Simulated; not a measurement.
# Rb2O4Tb2, PBE: a self-consistent calculation at fixed positions

Program: an electronic-structure code (development build), plane waves with its own PAW datasets. The cell is a known structure type with other elements put in, at an estimated volume. It was generated, and needn't be a real material.

## Input

Lengths are in Å, energies in eV and positions fractional. Keys for the starting density, mixing and convergence are left out.

```yaml
crystal:
  lattice:
    - [1.77084487, 1.02239821, 6.58130366]
    - [-1.77084487, 3.06719464, 0.0]
    - [5.31253461, -1.02239821, -6.58130366]
  atoms:
    - { symbol: Rb, position: [0.0, 0.0, 0.0] }
    - { symbol: Rb, position: [0.5, 0.0, 0.5] }
    - { symbol: O, position: [0.446, 0.777, 0.777] }
    - { symbol: O, position: [0.946, 0.777, 0.277] }
    - { symbol: O, position: [0.054, 0.223, 0.723] }
    - { symbol: O, position: [0.554, 0.223, 0.223] }
    - { symbol: Tb, position: [0.0, 0.5, 0.5], spin: 6.0 }
    - { symbol: Tb, position: [0.5, 0.5, 0.0], spin: -6.0 }
kpoints:
  mp_grid: { grid: [4, 6, 3], shift: [0.0, 0.0, 0.5] }
magnetization:
  spin_polarized: true
scf:
  occupations: { method: fermi_dirac }
hamiltonian:
  pseudopotentials: { kind: paw }
  xc: pbe
basis:
  ecutwfc: 420
```

## Result

- Free energy: -28703.0103 eV per cell, -3587.8763 eV per atom (its zero depends on the PAW datasets)
- Energy extrapolated to zero smearing: -28702.9411 eV per cell
- Valence electrons: 80
- k-points at the start of the run: 38 (the crystal's symmetry wasn't imposed)
- Spin: collinear
- Total spin moment of the cell: about 0.0 μB

Electrons near each atom are the smooth valence density's integral over a sphere (radii in Å: Rb 1.40, O 0.95, Tb 1.40). The spheres may overlap, only waves up to 11 Å⁻¹ are summed, and the values aren't ionic charges. The spin moments are the program's own, from other spheres that don't overlap.

| Atom | Electrons | Spin moment, μB |
|---|---|---|
| Rb 1 | 7.50 | 0.00 |
| Rb 2 | 7.50 | 0.00 |
| O 3 | 5.65 | -0.01 |
| O 4 | 5.65 | 0.01 |
| O 5 | 5.65 | 0.01 |
| O 6 | 5.65 | -0.01 |
| Tb 7 | 16.88 | 5.82 |
| Tb 8 | 16.88 | -5.82 |

Long-wave Fourier components of the smooth valence density, as its integral over the cell times exp(-iG·r), in electrons:

| h k l | d, Å | Re | Im |
|---|---|---|---|
| 1 0 -1 | 6.581 | -30.0 | 0.00 |
| 2 0 -2 | 3.291 | 23.7 | 0.00 |
| 0 1 0 | 3.031 | -11.6 | 0.00 |
| 0 1 -2 | 3.031 | -11.6 | 0.00 |
| 1 0 1 | 3.031 | -11.6 | 0.00 |
| 1 1 -1 | 2.929 | 13.7 | 0.00 |
| 0 0 2 | 2.929 | 13.7 | 0.00 |
| 1 -1 1 | 2.929 | 13.7 | 0.00 |
| 1 -1 -1 | 2.605 | 40.3 | 0.00 |
| 1 1 -3 | 2.605 | 40.3 | 0.00 |
| 2 0 0 | 2.605 | 40.3 | 0.00 |
| 2 1 -2 | 2.422 | -1.88 | 0.00 |
| 1 0 -3 | 2.422 | -1.88 | 0.00 |
| 2 -1 0 | 2.422 | -1.88 | 0.00 |

This state isn't known to be the ground state. An open f shell has many self-consistent states, and a run often ends in a higher one.
